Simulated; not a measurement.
# Ir2Ag6, r2SCAN: a self-consistent calculation at fixed positions

Program: an electronic-structure code (development build), plane waves with its own PAW datasets. The cell is a known structure type with other elements put in, then strained and with its atoms displaced. It was generated, and needn't be a real material.

## Input

Lengths are in Å, energies in eV and positions fractional. Keys for the starting density, mixing and convergence are left out.

```yaml
crystal:
  lattice:
    - [-0.057801, 4.061894, -0.041219]
    - [4.015404, -0.057801, -0.077749]
    - [2.1392, 2.087082, -8.870875]
  atoms:
    - { symbol: Ir, position: [0.138463, 0.160173, 0.774514] }
    - { symbol: Ir, position: [0.922702, 0.871254, 0.237514] }
    - { symbol: Ag, position: [0.52521, 0.944979, 0.992335] }
    - { symbol: Ag, position: [0.00583, 0.5686, 0.994408] }
    - { symbol: Ag, position: [0.741234, 0.266824, 0.511866] }
    - { symbol: Ag, position: [0.22241, 0.817035, 0.498675] }
    - { symbol: Ag, position: [0.617198, 0.641761, 0.77788] }
    - { symbol: Ag, position: [0.425801, 0.370599, 0.233334] }
kpoints:
  mp_grid: { grid: [5, 5, 2], shift: [0.5, 0.0, 0.5] }
magnetization:
  spin_polarized: false
scf:
  occupations: { method: gaussian, width: 0.0141 }
  lower_state_search: "off"
hamiltonian:
  pseudopotentials: { kind: paw }
  xc: r2scan
basis:
  ecutwfc: 500
```

## Result

- Free energy: -69515.9548 eV per cell, -8689.4944 eV per atom (its zero depends on the PAW datasets)
- Energy extrapolated to zero smearing: -69515.9544 eV per cell
- Valence electrons: 148
- k-points at the start of the run: 25
- Spin: not polarised

Electrons near each atom are the smooth valence density's integral over a sphere (radii in Å: Ir 1.40, Ag 1.40). The spheres may overlap, only waves up to 11 Å⁻¹ are summed, and the values aren't ionic charges.

| Atom | Electrons |
|---|---|
| Ir 1 | 15.78 |
| Ir 2 | 15.70 |
| Ag 3 | 18.32 |
| Ag 4 | 18.30 |
| Ag 5 | 18.00 |
| Ag 6 | 18.01 |
| Ag 7 | 18.18 |
| Ag 8 | 18.11 |

Long-wave Fourier components of the smooth valence density, as its integral over the cell times exp(-iG·r), in electrons:

| h k l | d, Å | Re | Im |
|---|---|---|---|
| 0 0 1 | 8.805 | 8.74 | 2.37 |
| 0 0 2 | 4.403 | 6.48 | 4.58 |
| 1 0 1 | 3.974 | -5.39 | 0.73 |
| 0 1 1 | 3.944 | -7.06 | 11.4 |
| 1 0 0 | 3.938 | -3.34 | 1.58 |
| 0 1 0 | 3.880 | 0.62 | 9.21 |
| 0 1 2 | 3.373 | 3.96 | 10.3 |
| 1 0 2 | 3.372 | 7.79 | 1.56 |
| 1 0 -1 | 3.307 | 0.26 | 2.31 |
| 0 1 -1 | 3.255 | -2.11 | 12.0 |
| 0 0 3 | 2.935 | -16.7 | 7.40 |
| 1 -1 0 | 2.896 | -2.08 | -11.7 |
| 1 1 1 | 2.813 | -5.22 | -4.38 |
| 1 -1 -1 | 2.762 | 15.5 | 10.5 |

This state isn't known to be the ground state.
